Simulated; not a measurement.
# Se4Cr4, PBE +U: a self-consistent calculation at fixed positions

Program: an electronic-structure code (development build), plane waves with its own PAW datasets. The cell is strained, with displaced atoms. It was generated, and needn't be a real material.

## Input

Lengths are in Å, energies in eV and positions fractional. Keys for the starting density, mixing and convergence are left out.

```yaml
crystal:
  lattice:
    - [5.660902, 3.285302, 0.002369]
    - [-1.860942, 3.240226, 0.008912]
    - [1.894662, 3.27642, 6.094299]
  atoms:
    - { symbol: Se, position: [0.036526, 0.446045, 0.238182] }
    - { symbol: Se, position: [0.518051, 0.832372, 0.287517] }
    - { symbol: Se, position: [0.44843, 0.098926, 0.770366] }
    - { symbol: Se, position: [0.958644, 0.637901, 0.76972] }
    - { symbol: Cr, position: [0.951943, 0.959825, 0.036134] }
    - { symbol: Cr, position: [0.559549, 0.509933, 0.994821] }
    - { symbol: Cr, position: [0.254052, 0.253159, 0.478225] }
    - { symbol: Cr, position: [0.738186, 0.718771, 0.513864] }
kpoints:
  mp_grid: { grid: [3, 5, 3], shift: [0.0, 0.5, 0.0] }
magnetization:
  spin_polarized: true
scf:
  occupations: { method: fermi_dirac }
hamiltonian:
  pseudopotentials: { kind: paw }
  xc: pbe
  hubbard:
    projectors: all-electron-ortho-atomic
    sites: [{ species: Cr, l: d, u_eff: 4.87 }]
    double_counting: amf
basis:
  ecutwfc: 420
```

## Result

- Free energy: -35398.7740 eV per cell, -4424.8468 eV per atom (its zero depends on the PAW datasets)
- Energy extrapolated to zero smearing: -35398.7739 eV per cell
- Valence electrons: 120
- k-points at the start of the run: 23
- Spin: collinear
- Total spin moment of the cell: about 0.0 μB

Electrons near each atom are the smooth valence density's integral over a sphere (radii in Å: Se 1.40, Cr 1.40). The spheres may overlap, only waves up to 11 Å⁻¹ are summed, and the values aren't ionic charges. The spin moments are the program's own, from other spheres that don't overlap.

| Atom | Electrons | Spin moment, μB |
|---|---|---|
| Se 1 | 15.28 | 0.01 |
| Se 2 | 15.38 | -0.02 |
| Se 3 | 15.15 | 0.01 |
| Se 4 | 15.33 | -0.01 |
| Cr 5 | 13.24 | -0.01 |
| Cr 6 | 13.12 | -0.01 |
| Cr 7 | 13.09 | 0.02 |
| Cr 8 | 13.05 | 0.00 |

Long-wave Fourier components of the smooth valence density, as the integral over the cell of the density times exp(-iG·r), in electrons:

| h k l | d, Å | Re | Im |
|---|---|---|---|
| 0 0 1 | 6.089 | 1.18 | -2.77 |
| 1 0 1 | 5.767 | 2.68 | 4.30 |
| 1 0 0 | 5.763 | -0.94 | 5.63 |
| 0 1 1 | 3.577 | 2.06 | 5.65 |
| 0 1 0 | 3.567 | -5.96 | 11.7 |
| 1 0 2 | 3.451 | 1.90 | -3.14 |
| 1 0 -1 | 3.449 | 7.06 | 8.37 |
| 2 0 1 | 3.272 | 16.6 | -1.77 |
| 1 1 1 | 3.251 | 15.8 | 3.04 |
| 1 -1 0 | 3.239 | 12.8 | -6.73 |
| 0 0 2 | 3.044 | -5.91 | 6.33 |
| 2 0 2 | 2.883 | -40.3 | -3.06 |
| 2 0 0 | 2.882 | 33.6 | 2.73 |
| 1 1 2 | 2.873 | 35.3 | -11.5 |

This state isn't known to be the ground state.
